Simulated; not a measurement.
# Cd3As6I2, r2SCAN: a self-consistent calculation at fixed positions

Program: an electronic-structure code (development build), plane waves with its own PAW datasets. The cell is a crystal's, with a point defect. It was generated, and needn't be a real material.

## Input

Lengths are in Å, energies in eV and positions fractional. Keys for the starting density, mixing and convergence are left out.

```yaml
crystal:
  lattice:
    - [4.225153, 4.8141, 0.002881]
    - [4.22928, -4.817729, 0.003451]
    - [1.466946, -0.000168, -7.839333]
  atoms:
    - { symbol: Cd, position: [0.402123, 0.114693, 0.692134] }
    - { symbol: Cd, position: [0.906342, 0.614774, 0.791811] }
    - { symbol: Cd, position: [0.115025, 0.417317, 0.195354] }
    - { symbol: As, position: [0.159289, 0.07188, 0.021576] }
    - { symbol: As, position: [0.934625, 0.826566, 0.477897] }
    - { symbol: As, position: [0.818487, 0.935733, 0.967072] }
    - { symbol: As, position: [0.086098, 0.169205, 0.534314] }
    - { symbol: As, position: [0.789913, 0.212286, 0.75064] }
    - { symbol: As, position: [0.211831, 0.79079, 0.254838] }
    - { symbol: I, position: [0.375921, 0.624402, 0.765685] }
    - { symbol: I, position: [0.632757, 0.382031, 0.26116] }
kpoints:
  mp_grid: { grid: [3, 3, 3], shift: [0.0, 0.0, 0.0] }
magnetization:
  spin_polarized: false
scf:
  occupations: { method: fermi_dirac }
  lower_state_search: "off"
hamiltonian:
  pseudopotentials: { kind: paw }
  xc: r2scan
total_charge: 2
basis:
  ecutwfc: 500
```

## Result

- Free energy: -69063.5016 eV per cell, -6278.5001 eV per atom (its zero depends on the PAW datasets)
- Energy extrapolated to zero smearing: -69063.3945 eV per cell
- Valence electrons: 182
- k-points at the start of the run: 14
- Spin: not polarised

Electrons near each atom are the smooth valence density's integral over a sphere (radii in Å: Cd 1.40, As 1.40, I 1.40). The spheres may overlap, only waves up to 11 Å⁻¹ are summed, and the values aren't ionic charges.

| Atom | Electrons |
|---|---|
| Cd 1 | 18.63 |
| Cd 2 | 18.62 |
| Cd 3 | 18.59 |
| As 4 | 13.94 |
| As 5 | 13.87 |
| As 6 | 13.96 |
| As 7 | 14.00 |
| As 8 | 14.09 |
| As 9 | 13.89 |
| I 10 | 14.99 |
| I 11 | 14.93 |

Long-wave Fourier components of the smooth valence density, as its integral over the cell times exp(-iG·r), in electrons:

| h k l | d, Å | Re | Im |
|---|---|---|---|
| 0 0 1 | 7.840 | 4.57 | 19.8 |
| 0 1 0 | 6.295 | 6.60 | -9.00 |
| 1 0 0 | 6.290 | 36.2 | -12.3 |
| 0 1 1 | 5.279 | -2.87 | 19.7 |
| 1 0 1 | 5.276 | -14.7 | -7.89 |
| 1 -1 0 | 4.816 | 4.91 | -16.4 |
| 0 1 -1 | 4.607 | -1.79 | -10.4 |
| 1 0 -1 | 4.604 | 18.8 | 13.4 |
| 1 1 0 | 4.156 | 4.17 | 5.40 |
| 1 -1 1 | 4.104 | 0.64 | 10.9 |
| 1 -1 -1 | 4.103 | -4.03 | 13.2 |
| 1 1 1 | 3.986 | -3.93 | -14.3 |
| 0 0 2 | 3.920 | -41.0 | -7.58 |
| 0 1 2 | 3.556 | 24.0 | -2.52 |

This state isn't known to be the ground state.
